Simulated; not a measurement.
# Zr6Bi6, PBE: a self-consistent calculation at fixed positions

Program: an electronic-structure code (development build), plane waves with its own PAW datasets. The cell is disordered. It was generated, and needn't be a real material.

## Input

Lengths are in Å, energies in eV and positions fractional. Keys for the starting density, mixing and convergence are left out.

```yaml
crystal:
  lattice:
    - [7.211668, 1.546116, -0.639828]
    - [-0.122523, 7.231932, -1.039672]
    - [0.60359, 0.133588, 6.300074]
  atoms:
    - { symbol: Zr, position: [0.944537, 0.927182, 0.771295] }
    - { symbol: Zr, position: [0.257839, 0.577331, 0.979463] }
    - { symbol: Zr, position: [0.636871, 0.192048, 0.090745] }
    - { symbol: Zr, position: [0.437713, 0.500654, 0.467376] }
    - { symbol: Zr, position: [0.997988, 0.553414, 0.438363] }
    - { symbol: Zr, position: [0.26245, 0.046723, 0.05663] }
    - { symbol: Bi, position: [0.769102, 0.398673, 0.752541] }
    - { symbol: Bi, position: [0.951174, 0.147687, 0.392629] }
    - { symbol: Bi, position: [0.607418, 0.762947, 0.220124] }
    - { symbol: Bi, position: [0.289393, 0.921545, 0.501185] }
    - { symbol: Bi, position: [0.599834, 0.101535, 0.547472] }
    - { symbol: Bi, position: [0.584609, 0.786645, 0.771544] }
kpoints:
  mp_grid: { grid: [3, 3, 3], shift: [0.0, 0.5, 0.0] }
magnetization:
  spin_polarized: false
scf:
  occupations: { method: fermi_dirac }
  lower_state_search: "off"
hamiltonian:
  pseudopotentials: { kind: paw }
  xc: pbe
basis:
  ecutwfc: 420
```

## Result

- Free energy: -99473.4610 eV per cell, -8289.4551 eV per atom (its zero depends on the PAW datasets)
- Energy extrapolated to zero smearing: -99473.2179 eV per cell
- Valence electrons: 162
- k-points at the start of the run: 14
- Spin: not polarised

Electrons near each atom are the smooth valence density's integral over a sphere (radii in Å: Zr 1.40, Bi 1.40). The spheres may overlap, only waves up to 11 Å⁻¹ are summed, and the values aren't ionic charges.

| Atom | Electrons |
|---|---|
| Zr 1 | 10.03 |
| Zr 2 | 9.73 |
| Zr 3 | 10.00 |
| Zr 4 | 10.04 |
| Zr 5 | 9.87 |
| Zr 6 | 9.95 |
| Bi 7 | 13.05 |
| Bi 8 | 13.13 |
| Bi 9 | 13.01 |
| Bi 10 | 13.13 |
| Bi 11 | 13.16 |
| Bi 12 | 13.14 |

Long-wave Fourier components of the smooth valence density, as its integral over the cell times exp(-iG·r), in electrons:

| h k l | d, Å | Re | Im |
|---|---|---|---|
| 1 0 0 | 7.245 | -19.0 | 13.7 |
| 0 1 0 | 7.098 | 17.1 | 6.13 |
| 0 0 1 | 6.279 | -20.5 | 5.19 |
| 1 1 0 | 5.688 | 10.9 | -14.4 |
| 0 1 -1 | 5.031 | 2.25 | 6.17 |
| 1 0 1 | 4.834 | -16.6 | -2.56 |
| 1 0 -1 | 4.660 | 6.79 | -4.11 |
| 1 -1 0 | 4.617 | -14.5 | 9.80 |
| 0 1 1 | 4.431 | -8.52 | 2.33 |
| 1 1 -1 | 4.377 | -2.03 | -1.29 |
| 1 1 1 | 4.070 | -4.62 | 8.90 |
| 1 -1 1 | 3.925 | 15.6 | -3.12 |
| 2 0 0 | 3.622 | 2.28 | -9.59 |
| 0 2 0 | 3.549 | 11.8 | -8.59 |

This state isn't known to be the ground state.
